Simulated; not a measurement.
# Ag2Te4Ga2, PBE: a self-consistent calculation at fixed positions

Program: an electronic-structure code (development build), plane waves with its own PAW datasets. The cell is strained, with displaced atoms. It was generated, and needn't be a real material.

## Input

Lengths are in Å, energies in eV and positions fractional. Keys for the starting density, mixing and convergence are left out.

```yaml
crystal:
  lattice:
    - [0.008369, 6.300805, -0.007154]
    - [6.378194, 0.008369, -0.062672]
    - [3.252784, 3.161379, -6.044912]
  atoms:
    - { symbol: Ag, position: [0.013183, 0.996204, 0.981697] }
    - { symbol: Ag, position: [0.699189, 0.2888, 0.487629] }
    - { symbol: Te, position: [0.36285, 0.397057, 0.709815] }
    - { symbol: Te, position: [0.629794, 0.127522, 0.232484] }
    - { symbol: Te, position: [0.887138, 0.858973, 0.754771] }
    - { symbol: Te, position: [0.132749, 0.581202, 0.258388] }
    - { symbol: Ga, position: [0.475238, 0.491709, 0.012605] }
    - { symbol: Ga, position: [0.20554, 0.707935, 0.557181] }
kpoints:
  mp_grid: { grid: [3, 3, 3], shift: [0.5, 0.0, 0.0] }
magnetization:
  spin_polarized: false
scf:
  occupations: { method: fermi_dirac }
  lower_state_search: "off"
hamiltonian:
  pseudopotentials: { kind: paw }
  xc: pbe
basis:
  ecutwfc: 420
```

## Result

- Free energy: -50667.1647 eV per cell, -6333.3956 eV per atom (its zero depends on the PAW datasets)
- Energy extrapolated to zero smearing: -50667.1628 eV per cell
- Valence electrons: 128
- k-points at the start of the run: 14
- Spin: not polarised

Electrons near each atom are the smooth valence density's integral over a sphere (radii in Å: Ag 1.40, Te 1.40, Ga 1.40). The spheres may overlap, only waves up to 11 Å⁻¹ are summed, and the values aren't ionic charges.

| Atom | Electrons |
|---|---|
| Ag 1 | 18.12 |
| Ag 2 | 18.22 |
| Te 3 | 14.39 |
| Te 4 | 14.13 |
| Te 5 | 14.20 |
| Te 6 | 14.20 |
| Ga 7 | 11.96 |
| Ga 8 | 12.22 |

Long-wave Fourier components of the smooth valence density, as the integral over the cell of the density times exp(-iG·r), in electrons:

| h k l | d, Å | Re | Im |
|---|---|---|---|
| 0 0 1 | 6.009 | -1.57 | 3.36 |
| 0 1 1 | 5.680 | 5.80 | 9.24 |
| 0 1 0 | 5.588 | -6.25 | -6.18 |
| 1 0 1 | 5.585 | 14.6 | 1.92 |
| 1 0 0 | 5.575 | 4.56 | 0.15 |
| 1 1 1 | 4.488 | 0.28 | -1.43 |
| 1 -1 0 | 4.476 | 2.42 | -4.52 |
| 1 1 2 | 3.623 | 54.9 | -37.7 |
| 1 -1 -1 | 3.611 | 39.0 | -33.9 |
| 1 1 0 | 3.569 | 44.6 | 50.0 |
| 1 -1 1 | 3.569 | 44.6 | 46.3 |
| 0 1 2 | 3.423 | 3.79 | 0.95 |
| 1 0 2 | 3.384 | -10.0 | 12.0 |
| 1 0 -1 | 3.377 | 1.78 | -8.58 |

This state isn't known to be the ground state.
